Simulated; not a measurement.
# Cr10B6, r2SCAN: a self-consistent calculation at fixed positions

Program: an electronic-structure code (development build), plane waves with its own PAW datasets. The cell is strained, with displaced atoms. It was generated, and needn't be a real material.

## Input

Lengths are in Å, energies in eV and positions fractional. Keys for the starting density, mixing and convergence are left out.

```yaml
crystal:
  lattice:
    - [0.026357, 5.492722, 0.055074]
    - [5.567977, 0.026357, 0.009187]
    - [2.788216, 2.705878, -5.267997]
  atoms:
    - { symbol: Cr, position: [0.826546, 0.321037, 0.691508] }
    - { symbol: Cr, position: [0.327294, 0.488792, 0.694544] }
    - { symbol: Cr, position: [0.495847, 0.990639, 0.698909] }
    - { symbol: Cr, position: [0.985216, 0.812522, 0.701131] }
    - { symbol: Cr, position: [0.679656, 0.521842, 0.291564] }
    - { symbol: Cr, position: [0.180276, 0.679682, 0.303076] }
    - { symbol: Cr, position: [0.015832, 0.191431, 0.306225] }
    - { symbol: Cr, position: [0.515153, 0.021716, 0.302283] }
    - { symbol: Cr, position: [0.001461, 0.99289, 0.0073] }
    - { symbol: Cr, position: [0.493567, 0.495386, 0.003883] }
    - { symbol: B, position: [0.255357, 0.24947, 0.50118] }
    - { symbol: B, position: [0.743019, 0.749616, 0.49965] }
    - { symbol: B, position: [0.123957, 0.629779, 0.993517] }
    - { symbol: B, position: [0.620362, 0.872562, 0.001231] }
    - { symbol: B, position: [0.874664, 0.379423, 0.999213] }
    - { symbol: B, position: [0.377354, 0.130179, 0.99558] }
kpoints:
  mp_grid: { grid: [4, 4, 4], shift: [0.5, 0.5, 0.5] }
magnetization:
  spin_polarized: false
scf:
  occupations: { method: fermi_dirac }
  lower_state_search: "off"
hamiltonian:
  pseudopotentials: { kind: paw }
  xc: r2scan
basis:
  ecutwfc: 500
```

## Result

- Free energy: -34768.6185 eV per cell, -2173.0387 eV per atom (its zero depends on the PAW datasets)
- Energy extrapolated to zero smearing: -34768.3995 eV per cell
- Valence electrons: 158
- k-points at the start of the run: 32
- Spin: not polarised

Electrons near each atom are the smooth valence density's integral over a sphere (radii in Å: Cr 1.40, B 1.15). The spheres may overlap, only waves up to 11 Å⁻¹ are summed, and the values aren't ionic charges.

| Atom | Electrons |
|---|---|
| Cr 1 | 13.77 |
| Cr 2 | 13.80 |
| Cr 3 | 13.82 |
| Cr 4 | 13.79 |
| Cr 5 | 13.85 |
| Cr 6 | 13.78 |
| Cr 7 | 13.76 |
| Cr 8 | 13.79 |
| Cr 9 | 14.01 |
| Cr 10 | 14.10 |
| B 11 | 2.88 |
| B 12 | 2.86 |
| B 13 | 3.13 |
| B 14 | 3.10 |
| B 15 | 3.09 |
| B 16 | 3.11 |

Long-wave Fourier components of the smooth valence density, as its integral over the cell times exp(-iG·r), in electrons:

| h k l | d, Å | Re | Im |
|---|---|---|---|
| 0 0 1 | 5.299 | -2.30 | -0.94 |
| 0 1 0 | 4.936 | -1.46 | 0.04 |
| 0 1 1 | 4.923 | -0.41 | 1.67 |
| 1 0 0 | 4.917 | -0.38 | 0.15 |
| 1 0 1 | 4.836 | -0.83 | -0.28 |
| 1 1 1 | 3.929 | -0.29 | 0.62 |
| 1 -1 0 | 3.891 | -0.09 | -0.04 |
| 1 1 0 | 3.181 | 18.7 | 1.68 |
| 1 -1 -1 | 3.155 | 20.6 | -1.00 |
| 1 1 2 | 3.131 | 19.6 | -1.99 |
| 1 -1 1 | 3.119 | 20.1 | -2.51 |
| 1 0 -1 | 2.999 | 0.00 | -0.15 |
| 0 1 -1 | 2.987 | 0.51 | 0.68 |
| 0 1 2 | 2.979 | 0.74 | 0.68 |

This state isn't known to be the ground state.
